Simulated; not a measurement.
# Ga2Ca2N2, r2SCAN: a self-consistent calculation at fixed positions

Program: an electronic-structure code (development build), plane waves with its own PAW datasets. The cell is a slab in vacuum. It was generated, and needn't be a real material.

## Input

Lengths are in Å, energies in eV and positions fractional. Keys for the starting density, mixing and convergence are left out.

```yaml
crystal:
  lattice:
    - [15.388806, 0.0, 0.0]
    - [0.089862, -3.493725, 0.0]
    - [0.0, 0.0, 13.182105]
  atoms:
    - { symbol: Ga, position: [0.931187, 0.575673, 0.017805] }
    - { symbol: Ga, position: [0.371908, 0.977282, 0.053673] }
    - { symbol: Ca, position: [0.750812, 0.50139, 0.075368] }
    - { symbol: Ca, position: [0.09936, 0.988645, 0.135026] }
    - { symbol: "N", position: [0.589868, 0.477826, 0.137882] }
    - { symbol: "N", position: [0.250013, 0.930939, 0.087179] }
kpoints:
  mp_grid: { grid: [2, 5, 1], shift: [0.5, 0.5, 0.0] }
magnetization:
  spin_polarized: false
scf:
  occupations: { method: gaussian, width: 0.0552 }
  lower_state_search: "off"
hamiltonian:
  pseudopotentials: { kind: paw }
  xc: r2scan
basis:
  ecutwfc: 500
```

## Result

- Free energy: -11982.1100 eV per cell, -1997.0183 eV per atom (its zero depends on the PAW datasets)
- Energy extrapolated to zero smearing: -11982.1001 eV per cell
- Valence electrons: 56
- k-points at the start of the run: 5
- Spin: not polarised

Electrons near each atom are the smooth valence density's integral over a sphere (radii in Å: Ga 1.40, Ca 1.40, N 1.02). The spheres may overlap, only waves up to 11 Å⁻¹ are summed, and the values aren't ionic charges.

| Atom | Electrons |
|---|---|
| Ga 1 | 11.63 |
| Ga 2 | 11.77 |
| Ca 3 | 8.33 |
| Ca 4 | 8.34 |
| N 5 | 4.17 |
| N 6 | 4.49 |

Long-wave Fourier components of the smooth valence density, as its integral over the cell times exp(-iG·r), in electrons:

| h k l | d, Å | Re | Im |
|---|---|---|---|
| 1 0 0 | 15.384 | 6.22 | -2.24 |
| 0 0 1 | 13.182 | 46.8 | -23.5 |
| 1 0 1 | 10.010 | 2.77 | -1.91 |
| 1 0 -1 | 10.010 | 8.17 | -0.59 |
| 2 0 0 | 7.692 | -1.19 | 8.82 |
| 2 0 1 | 6.644 | -5.40 | 14.1 |
| 2 0 -1 | 6.644 | 3.10 | 10.1 |
| 0 0 2 | 6.591 | 26.1 | -34.2 |
| 1 0 2 | 6.058 | 0.17 | 0.87 |
| 1 0 -2 | 6.058 | 7.97 | 1.17 |
| 3 0 0 | 5.128 | 9.32 | -1.95 |
| 2 0 2 | 5.005 | -2.71 | 22.9 |
| 2 0 -2 | 5.005 | 2.01 | 13.9 |
| 3 0 1 | 4.779 | 5.19 | -2.61 |

This state isn't known to be the ground state.
